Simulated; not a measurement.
# F6FeNb, r2SCAN +U: a self-consistent calculation at fixed positions

Program: an electronic-structure code (development build), plane waves with its own PAW datasets. The cell is strained, with displaced atoms. It was generated, and needn't be a real material.

## Input

Lengths are in Å, energies in eV and positions fractional. Keys for the starting density, mixing and convergence are left out.

```yaml
crystal:
  lattice:
    - [5.48077, 0.07697, -0.035439]
    - [-2.673727, 4.856205, -0.022143]
    - [-2.748835, 1.553243, 4.669517]
  atoms:
    - { symbol: F, position: [0.330051, 0.249331, 0.246167] }
    - { symbol: F, position: [0.739522, 0.834977, 0.253875] }
    - { symbol: F, position: [0.175304, 0.638657, 0.284494] }
    - { symbol: F, position: [0.63221, 0.728346, 0.732608] }
    - { symbol: F, position: [0.285735, 0.183585, 0.752363] }
    - { symbol: F, position: [0.827608, 0.355074, 0.745023] }
    - { symbol: Fe, position: [0.996595, 0.995424, 0.00031], spin: 4.0 }
    - { symbol: Nb, position: [0.489933, 0.507364, 0.488091], spin: -1.0 }
kpoints:
  mp_grid: { grid: [4, 4, 4], shift: [0.0, 0.5, 0.0] }
magnetization:
  spin_polarized: true
scf:
  occupations: { method: fermi_dirac }
hamiltonian:
  pseudopotentials: { kind: paw }
  xc: r2scan
  hubbard:
    projectors: all-electron-ortho-atomic
    sites: [{ species: Fe, l: d, u_eff: 5.06 }]
basis:
  ecutwfc: 500
```

## Result

- Free energy: -13912.9077 eV per cell, -1739.1135 eV per atom (its zero depends on the PAW datasets)
- Energy extrapolated to zero smearing: -13912.8985 eV per cell
- Valence electrons: 71
- k-points at the start of the run: 32
- Spin: collinear
- Total spin moment of the cell: about 3.0 μB

Electrons near each atom are the smooth valence density's integral over a sphere (radii in Å: F 0.96, Fe 1.40, Nb 1.40). The spheres may overlap, only waves up to 11 Å⁻¹ are summed, and the values aren't ionic charges. The spin moments are the program's own, from other spheres that don't overlap.

| Atom | Electrons | Spin moment, μB |
|---|---|---|
| F 1 | 6.77 | 0.00 |
| F 2 | 6.77 | -0.01 |
| F 3 | 6.83 | 0.02 |
| F 4 | 6.79 | -0.02 |
| F 5 | 6.77 | -0.01 |
| F 6 | 6.77 | 0.02 |
| Fe 7 | 14.93 | 3.52 |
| Nb 8 | 12.09 | -0.40 |

Eigenvalues of the Hubbard occupation matrices (spin up; spin down):

- Fe 7 3d: 0.99 0.99 1.00 1.00 1.00; 0.01 0.02 0.05 0.06 1.00

Long-wave Fourier components of the smooth valence density, as its integral over the cell times exp(-iG·r), in electrons:

| h k l | d, Å | Re | Im |
|---|---|---|---|
| 0 0 1 | 4.664 | 1.90 | -0.56 |
| 0 1 0 | 4.642 | 1.11 | 0.16 |
| 1 0 0 | 4.545 | 0.74 | -1.06 |
| 1 -1 -1 | 4.481 | 1.92 | -0.47 |
| 1 0 -1 | 4.016 | 29.3 | 2.30 |
| 0 1 1 | 3.979 | 30.1 | -2.77 |
| 1 -1 0 | 3.910 | 29.3 | 1.45 |
| 0 1 -1 | 2.868 | 11.0 | -0.85 |
| 1 1 0 | 2.837 | 3.38 | 0.53 |
| 1 -1 -2 | 2.816 | 9.36 | 2.03 |
| 1 0 1 | 2.809 | 9.41 | -0.47 |
| 1 -2 -1 | 2.769 | 4.48 | 0.91 |
| 2 -1 -1 | 2.739 | 4.09 | 1.31 |
| 1 1 -1 | 2.447 | -13.2 | -0.46 |

This state isn't known to be the ground state.
